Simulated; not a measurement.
# Ag6Hg6As6S18, r2SCAN: a self-consistent calculation at fixed positions

Program: an electronic-structure code (development build), plane waves with its own PAW datasets. The cell is a slab in vacuum. It was generated, and needn't be a real material.

## Input

Lengths are in Å, energies in eV and positions fractional. Keys for the starting density, mixing and convergence are left out.

```yaml
crystal:
  lattice:
    - [6.730438, 0.0, 0.0]
    - [-3.266361, -5.884684, 0.0]
    - [0.0, 0.0, 32.303417]
  atoms:
    - { symbol: Ag, position: [0.497288, 0.562681, 0.202522] }
    - { symbol: Ag, position: [0.039856, 0.070803, 0.419815] }
    - { symbol: Ag, position: [0.549639, 0.544826, 0.648169] }
    - { symbol: Ag, position: [0.822305, 0.812693, 0.099122] }
    - { symbol: Ag, position: [0.38778, 0.307986, 0.316535] }
    - { symbol: Ag, position: [0.845591, 0.828821, 0.523662] }
    - { symbol: Hg, position: [0.511605, 0.126821, 0.09348] }
    - { symbol: Hg, position: [0.017613, 0.615657, 0.307457] }
    - { symbol: Hg, position: [0.535698, 0.110185, 0.542396] }
    - { symbol: Hg, position: [0.880245, 0.267185, 0.208389] }
    - { symbol: Hg, position: [0.380491, 0.744955, 0.432519] }
    - { symbol: Hg, position: [0.89389, 0.260746, 0.653624] }
    - { symbol: As, position: [0.237457, 0.924492, 0.210851] }
    - { symbol: As, position: [0.692067, 0.452288, 0.436564] }
    - { symbol: As, position: [0.247556, 0.949383, 0.65165] }
    - { symbol: As, position: [0.170339, 0.411942, 0.098853] }
    - { symbol: As, position: [0.717076, 0.950863, 0.323366] }
    - { symbol: As, position: [0.183128, 0.466255, 0.534108] }
    - { symbol: S, position: [0.424883, 0.432004, 0.019221] }
    - { symbol: S, position: [0.851961, 0.882189, 0.244333] }
    - { symbol: S, position: [0.425325, 0.412312, 0.462147] }
    - { symbol: S, position: [0.166532, 0.147967, 0.129959] }
    - { symbol: S, position: [0.638866, 0.604981, 0.362574] }
    - { symbol: S, position: [0.16314, 0.186989, 0.577326] }
    - { symbol: S, position: [0.865552, 0.435949, 0.138246] }
    - { symbol: S, position: [0.402628, 0.952442, 0.365088] }
    - { symbol: S, position: [0.900381, 0.476875, 0.580914] }
    - { symbol: S, position: [0.659727, 0.126145, 0.026989] }
    - { symbol: S, position: [0.194971, 0.601661, 0.260481] }
    - { symbol: S, position: [0.702246, 0.165516, 0.477056] }
    - { symbol: S, position: [0.995073, 0.715426, 0.01644] }
    - { symbol: S, position: [0.466, 0.230366, 0.233951] }
    - { symbol: S, position: [0.004918, 0.775852, 0.469971] }
    - { symbol: S, position: [0.490081, 0.724236, 0.124142] }
    - { symbol: S, position: [0.983387, 0.264202, 0.352184] }
    - { symbol: S, position: [0.495323, 0.767253, 0.57734] }
kpoints:
  mp_grid: { grid: [3, 3, 1], shift: [0.5, 0.5, 0.0] }
magnetization:
  spin_polarized: false
scf:
  occupations: { method: methfessel_paxton, width: 0.0751 }
  lower_state_search: "off"
hamiltonian:
  pseudopotentials: { kind: paw }
  xc: r2scan
basis:
  ecutwfc: 500
```

## Result

- Free energy: -174067.1680 eV per cell, -4835.1991 eV per atom (its zero depends on the PAW datasets)
- Energy extrapolated to zero smearing: -174067.1654 eV per cell
- Valence electrons: 432
- k-points at the start of the run: 5
- Spin: not polarised

Electrons near each atom are the smooth valence density's integral over a sphere (radii in Å: Ag 1.40, Hg 1.40, As 1.40, S 1.32). The spheres may overlap, only waves up to 11 Å⁻¹ are summed, and the values aren't ionic charges.

| Atom | Electrons |
|---|---|
| Ag 1 | 17.97 |
| Ag 2 | 17.91 |
| Ag 3 | 17.70 |
| Ag 4 | 18.12 |
| Ag 5 | 17.93 |
| Ag 6 | 18.11 |
| Hg 7 | 18.55 |
| Hg 8 | 18.91 |
| Hg 9 | 18.61 |
| Hg 10 | 18.45 |
| Hg 11 | 18.46 |
| Hg 12 | 18.40 |
| As 13 | 14.04 |
| As 14 | 14.57 |
| As 15 | 13.41 |
| As 16 | 14.20 |
| As 17 | 13.91 |
| As 18 | 13.80 |
| S 19 | 4.74 |
| S 20 | 5.11 |
| S 21 | 5.81 |
| S 22 | 5.55 |
| S 23 | 5.24 |
| S 24 | 5.19 |
| S 25 | 5.20 |
| S 26 | 5.19 |
| S 27 | 5.14 |
| S 28 | 4.95 |
| S 29 | 5.90 |
| S 30 | 5.35 |
| S 31 | 4.74 |
| S 32 | 5.60 |
| S 33 | 5.49 |
| S 34 | 5.49 |
| S 35 | 5.35 |
| S 36 | 5.20 |

Long-wave Fourier components of the smooth valence density, as its integral over the cell times exp(-iG·r), in electrons:

| h k l | d, Å | Re | Im |
|---|---|---|---|
| 0 0 1 | 32.303 | -109 | -142 |
| 0 0 2 | 16.152 | 22.0 | -82.7 |
| 0 0 3 | 10.768 | -5.50 | -2.48 |
| 0 0 4 | 8.076 | -31.4 | -9.35 |
| 0 0 5 | 6.461 | -26.5 | -37.7 |
| 1 0 0 | 5.885 | -13.2 | 9.98 |
| 0 1 0 | 5.885 | -5.84 | -13.3 |
| 1 -1 0 | 5.800 | 10.3 | 6.53 |
| 1 0 1 | 5.789 | -4.06 | -0.55 |
| 1 0 -1 | 5.789 | 3.20 | -2.18 |
| 0 1 1 | 5.789 | 2.17 | -1.25 |
| 0 1 -1 | 5.789 | -5.24 | -10.1 |
| 1 -1 1 | 5.709 | -0.41 | -13.0 |
| 1 -1 -1 | 5.709 | -4.85 | 3.31 |

This state isn't known to be the ground state.
